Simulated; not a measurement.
# SbS4Be3, PBEsol: a self-consistent calculation at fixed positions

Program: an electronic-structure code (development build), plane waves with its own PAW datasets. The cell is a known structure type with other elements put in, at an estimated volume. It was generated, and needn't be a real material.

## Input

Lengths are in Å, energies in eV and positions fractional. Keys for the starting density, mixing and convergence are left out.

```yaml
crystal:
  lattice:
    - [-3.324847, 3.324847, 3.324847]
    - [3.324847, -3.324847, 3.324847]
    - [3.324847, 3.324847, -3.324847]
  atoms:
    - { symbol: Sb, position: [0.0, 0.0, 0.0] }
    - { symbol: S, position: [0.3804, 0.3804, 0.3804] }
    - { symbol: S, position: [0.6196, 0.0, 0.0] }
    - { symbol: S, position: [0.0, 0.0, 0.6196] }
    - { symbol: S, position: [0.0, 0.6196, 0.0] }
    - { symbol: Be, position: [0.0, 0.5, 0.5] }
    - { symbol: Be, position: [0.5, 0.0, 0.5] }
    - { symbol: Be, position: [0.5, 0.5, 0.0] }
kpoints:
  mp_grid: { grid: [4, 4, 4], shift: [0.0, 0.0, 0.0] }
magnetization:
  spin_polarized: false
scf:
  occupations: { method: fermi_dirac }
  lower_state_search: "off"
hamiltonian:
  pseudopotentials: { kind: paw }
  xc: pbesol
basis:
  ecutwfc: 420
```

## Result

- Free energy: -10212.0969 eV per cell, -1276.5121 eV per atom (its zero depends on the PAW datasets)
- Energy extrapolated to zero smearing: -10212.0122 eV per cell
- Valence electrons: 45
- k-points at the start of the run: 8
- Spin: not polarised

Electrons near each atom are the smooth valence density's integral over a sphere (radii in Å: Sb 1.40, S 1.32, Be 1.31). The spheres may overlap, only waves up to 11 Å⁻¹ are summed, and the values aren't ionic charges.

| Atom | Electrons |
|---|---|
| Sb 1 | 13.94 |
| S 2 | 5.39 |
| S 3 | 5.39 |
| S 4 | 5.39 |
| S 5 | 5.39 |
| Be 6 | 1.14 |
| Be 7 | 1.14 |
| Be 8 | 1.14 |

Long-wave Fourier components of the smooth valence density, as its integral over the cell times exp(-iG·r), in electrons:

| h k l | d, Å | Re | Im |
|---|---|---|---|
| 0 0 1 | 4.702 | 12.8 | 0.00 |
| 0 1 0 | 4.702 | 12.8 | 0.00 |
| 0 1 -1 | 4.702 | 12.8 | 0.00 |
| 1 0 0 | 4.702 | 12.8 | 0.00 |
| 1 0 -1 | 4.702 | 12.8 | 0.00 |
| 1 -1 0 | 4.702 | 12.8 | 0.00 |
| 1 1 -1 | 3.325 | 2.27 | 0.00 |
| 1 -1 1 | 3.325 | 2.27 | 0.00 |
| 1 -1 -1 | 3.325 | 2.27 | 0.00 |
| 0 1 1 | 2.715 | 6.96 | 5.19 |
| 0 1 -2 | 2.715 | 6.96 | 5.19 |
| 0 2 -1 | 2.715 | 6.96 | -5.19 |
| 1 0 1 | 2.715 | 6.96 | 5.19 |
| 1 0 -2 | 2.715 | 6.96 | 5.19 |

This state isn't known to be the ground state.
